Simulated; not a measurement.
# KRh2P2, PBE: a self-consistent calculation at fixed positions

Program: an electronic-structure code (development build), plane waves with its own PAW datasets. The cell matches entry 7222913 of the Crystallography Open Database, at 1.029 times its volume per atom.

## Input

Lengths are in Å, energies in eV and positions fractional. Keys for the starting density, mixing and convergence are left out.

```yaml
crystal:
  lattice:
    - [0.0, 3.920835, 0.0]
    - [3.920835, 0.0, 0.0]
    - [1.960418, 1.960418, -6.554579]
  atoms:
    - { symbol: K, position: [0.0, 0.0, 0.0] }
    - { symbol: Rh, position: [0.75, 0.25, 0.5] }
    - { symbol: Rh, position: [0.25, 0.75, 0.5] }
    - { symbol: P, position: [0.36, 0.36, 0.28] }
    - { symbol: P, position: [0.64, 0.64, 0.72] }
kpoints:
  mp_grid: { grid: [5, 5, 3], shift: [0.0, 0.0, 0.5] }
magnetization:
  spin_polarized: false
scf:
  occupations: { method: fermi_dirac }
  lower_state_search: "off"
hamiltonian:
  pseudopotentials: { kind: paw }
  xc: pbe
basis:
  ecutwfc: 420
```

## Result

- Free energy: -15858.3278 eV per cell, -3171.6656 eV per atom (its zero depends on the PAW datasets)
- Energy extrapolated to zero smearing: -15858.2973 eV per cell
- Valence electrons: 53
- k-points at the start of the run: 24
- Spin: not polarised

Electrons near each atom are the smooth valence density's integral over a sphere (radii in Å: K 1.40, Rh 1.40, P 1.39). The spheres may overlap, only waves up to 11 Å⁻¹ are summed, and the values aren't ionic charges.

| Atom | Electrons |
|---|---|
| K 1 | 7.86 |
| Rh 2 | 16.40 |
| Rh 3 | 16.40 |
| P 4 | 4.65 |
| P 5 | 4.65 |

Long-wave Fourier components of the smooth valence density, as its integral over the cell times exp(-iG·r), in electrons:

| h k l | d, Å | Re | Im |
|---|---|---|---|
| 0 0 1 | 6.555 | -24.4 | 0.00 |
| 0 1 0 | 3.756 | 2.67 | 0.00 |
| 1 0 0 | 3.756 | 2.67 | 0.00 |
| 0 1 1 | 3.756 | 2.67 | 0.00 |
| 1 0 1 | 3.756 | 2.67 | 0.00 |
| 0 0 2 | 3.277 | 24.3 | 0.00 |
| 0 1 2 | 2.918 | 7.70 | 0.00 |
| 0 1 -1 | 2.918 | 7.70 | 0.00 |
| 1 0 2 | 2.918 | 7.70 | 0.00 |
| 1 0 -1 | 2.918 | 7.70 | 0.00 |
| 1 -1 0 | 2.772 | -12.3 | 0.00 |
| 1 1 1 | 2.772 | -12.3 | 0.00 |
| 1 1 0 | 2.553 | 22.2 | 0.00 |
| 1 1 2 | 2.553 | 22.2 | 0.00 |

This state isn't known to be the ground state.
